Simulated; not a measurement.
# PbSMn2Sn2Ir2, PBE: a self-consistent calculation at fixed positions

Program: an electronic-structure code (development build), plane waves with its own PAW datasets. The cell is a stack of two films. It was generated, and needn't be a real material.

## Input

Lengths are in Å, energies in eV and positions fractional. Keys for the starting density, mixing and convergence are left out.

```yaml
crystal:
  lattice:
    - [4.243422, -0.027631, -0.014294]
    - [0.039076, -6.013003, 0.04229]
    - [-0.024053, -0.050321, 7.008351]
  atoms:
    - { symbol: Pb, position: [0.150333, 0.143137, 0.12435] }
    - { symbol: S, position: [0.153564, 0.692032, 0.165391] }
    - { symbol: Mn, position: [0.342047, 0.283835, 0.414326] }
    - { symbol: Mn, position: [0.783563, 0.740989, 0.775583] }
    - { symbol: Sn, position: [0.800292, 0.506057, 0.438997] }
    - { symbol: Sn, position: [0.360047, 0.066569, 0.742035] }
    - { symbol: Ir, position: [0.398253, 0.744887, 0.518828] }
    - { symbol: Ir, position: [0.767594, 0.293256, 0.798254] }
kpoints:
  mp_grid: { grid: [4, 3, 3], shift: [0.0, 0.5, 0.5] }
magnetization:
  spin_polarized: true
  magnetic_field: -153.67
scf:
  occupations: { method: fermi_dirac, width: 0.051 }
hamiltonian:
  pseudopotentials: { kind: paw }
  xc: pbe
basis:
  ecutwfc: 420
```

## Result

- Free energy: -56518.3903 eV per cell, -7064.7988 eV per atom (its zero depends on the PAW datasets)
- Energy extrapolated to zero smearing: -56518.3701 eV per cell
- Valence electrons: 112
- k-points at the start of the run: 19
- Spin: collinear
- Total spin moment of the cell: about -7.6 μB

Electrons near each atom are the smooth valence density's integral over a sphere (radii in Å: Pb 1.40, S 1.32, Mn 1.40, Sn 1.40, Ir 1.40). The spheres may overlap, only waves up to 11 Å⁻¹ are summed, and the values aren't ionic charges. The spin moments are the program's own, from other spheres that don't overlap.

| Atom | Electrons | Spin moment, μB |
|---|---|---|
| Pb 1 | 12.14 | 0.00 |
| S 2 | 5.19 | 0.00 |
| Mn 3 | 14.58 | -3.07 |
| Mn 4 | 14.17 | -3.66 |
| Sn 5 | 12.74 | 0.03 |
| Sn 6 | 12.85 | 0.01 |
| Ir 7 | 16.18 | -0.17 |
| Ir 8 | 16.06 | -0.11 |

Long-wave Fourier components of the smooth valence density, as its integral over the cell times exp(-iG·r), in electrons:

| h k l | d, Å | Re | Im |
|---|---|---|---|
| 0 0 1 | 7.008 | -21.2 | 17.7 |
| 0 1 0 | 6.012 | -3.60 | -8.17 |
| 0 1 1 | 4.596 | 9.07 | -0.79 |
| 0 1 -1 | 4.531 | 20.3 | -16.1 |
| 1 0 0 | 4.243 | -8.55 | -2.56 |
| 1 0 -1 | 3.641 | 40.9 | 12.7 |
| 1 0 1 | 3.619 | -5.39 | -0.87 |
| 0 0 2 | 3.504 | -7.70 | 11.1 |
| 1 1 0 | 3.488 | -13.2 | -21.6 |
| 1 -1 0 | 3.446 | 4.21 | -17.9 |
| 1 1 1 | 3.126 | 8.07 | 1.36 |
| 1 1 -1 | 3.119 | -0.69 | 6.82 |
| 1 -1 -1 | 3.109 | -3.35 | 11.2 |
| 1 -1 1 | 3.075 | 7.60 | -8.82 |

This state isn't known to be the ground state.
